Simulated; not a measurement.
# Ni2O4H2, LDA: a self-consistent calculation at fixed positions

Program: an electronic-structure code (development build), plane waves with its own PAW datasets. The cell is a known structure type with other elements put in, at an estimated volume. It was generated, and needn't be a real material.

## Input

Lengths are in Å, energies in eV and positions fractional. Keys for the starting density, mixing and convergence are left out.

```yaml
crystal:
  lattice:
    - [1.43390114, 2.48359284, 0.0]
    - [-2.86780228, 3.31145713, 4.47285738]
    - [1.43390114, 0.82786428, 4.47285738]
  atoms:
    - { symbol: Ni, position: [0.0, 0.0, 0.0], spin: 2, spin_axis: [0.5, 0.86603, 0.0] }
    - { symbol: Ni, position: [0.5, 0.5, 0.5], spin: 2, spin_axis: [0.5, 0.86603, 0.0] }
    - { symbol: O, position: [0.39235, 0.20255, 0.01275] }
    - { symbol: O, position: [0.89235, 0.70255, 0.51275] }
    - { symbol: O, position: [0.10765, 0.29745, 0.48725] }
    - { symbol: O, position: [0.60765, 0.79745, 0.98725] }
    - { symbol: H, position: [0.25, 0.25, 0.25] }
    - { symbol: H, position: [0.75, 0.75, 0.75] }
kpoints:
  mp_grid: { grid: [7, 4, 5], shift: [0.0, 0.5, 0.5] }
magnetization:
  noncollinear: true
  spin_orbit: false
scf:
  occupations: { method: gaussian, width: 0.2449 }
hamiltonian:
  pseudopotentials: { kind: paw }
  xc: lda
basis:
  ecutwfc: 420
```

## Result

- Free energy: -13796.0277 eV per cell, -1724.5035 eV per atom (its zero depends on the PAW datasets)
- Energy extrapolated to zero smearing: -13795.9649 eV per cell
- Valence electrons: 62
- k-points at the start of the run: 70
- Spin: spinor wavefunctions
- Total spin moment of the cell: about (0.9, 1.6, 0.0) μB

Electrons near each atom are the smooth valence density's integral over a sphere (radii in Å: Ni 1.38, O 0.95, H 0.66). The spheres may overlap, only waves up to 11 Å⁻¹ are summed, and the values aren't ionic charges. The spin moments are the program's own, under a smooth weight round each atom that overlaps its neighbours', so an atom can show some of a neighbour's spin and they needn't add up to the total.

| Atom | Electrons | Spin moment (x, y, z), μB |
|---|---|---|
| Ni 1 | 18.74 | 0.35, 0.60, 0.00 |
| Ni 2 | 18.74 | 0.35, 0.60, 0.00 |
| O 3 | 5.70 | 0.10, 0.17, 0.00 |
| O 4 | 5.70 | 0.10, 0.17, 0.00 |
| O 5 | 5.70 | 0.10, 0.17, 0.00 |
| O 6 | 5.70 | 0.10, 0.17, 0.00 |
| H 7 | 0.69 | 0.04, 0.07, 0.00 |
| H 8 | 0.69 | 0.04, 0.07, 0.00 |

Long-wave Fourier components of the smooth valence density, as its integral over the cell times exp(-iG·r), in electrons:

| h k l | d, Å | Re | Im |
|---|---|---|---|
| 0 1 1 | 4.473 | 34.1 | 0.00 |
| 1 1 0 | 2.442 | 10.9 | 0.00 |
| 1 0 1 | 2.442 | 10.9 | 0.00 |
| 0 2 0 | 2.442 | 10.9 | 0.00 |
| 1 2 1 | 2.329 | 29.4 | 0.00 |
| 1 -1 0 | 2.329 | 29.4 | 0.00 |
| 0 1 -1 | 2.329 | 29.4 | 0.00 |
| 0 2 2 | 2.236 | 11.0 | 0.00 |
| 1 0 -1 | 1.996 | 12.8 | 0.00 |
| 1 1 2 | 1.996 | 12.8 | 0.00 |
| 0 3 1 | 1.996 | 12.8 | 0.00 |
| 1 3 2 | 1.823 | 28.9 | 0.00 |
| 1 -2 -1 | 1.823 | 28.9 | 0.00 |
| 0 0 2 | 1.823 | 28.9 | 0.00 |

This state isn't known to be the ground state.
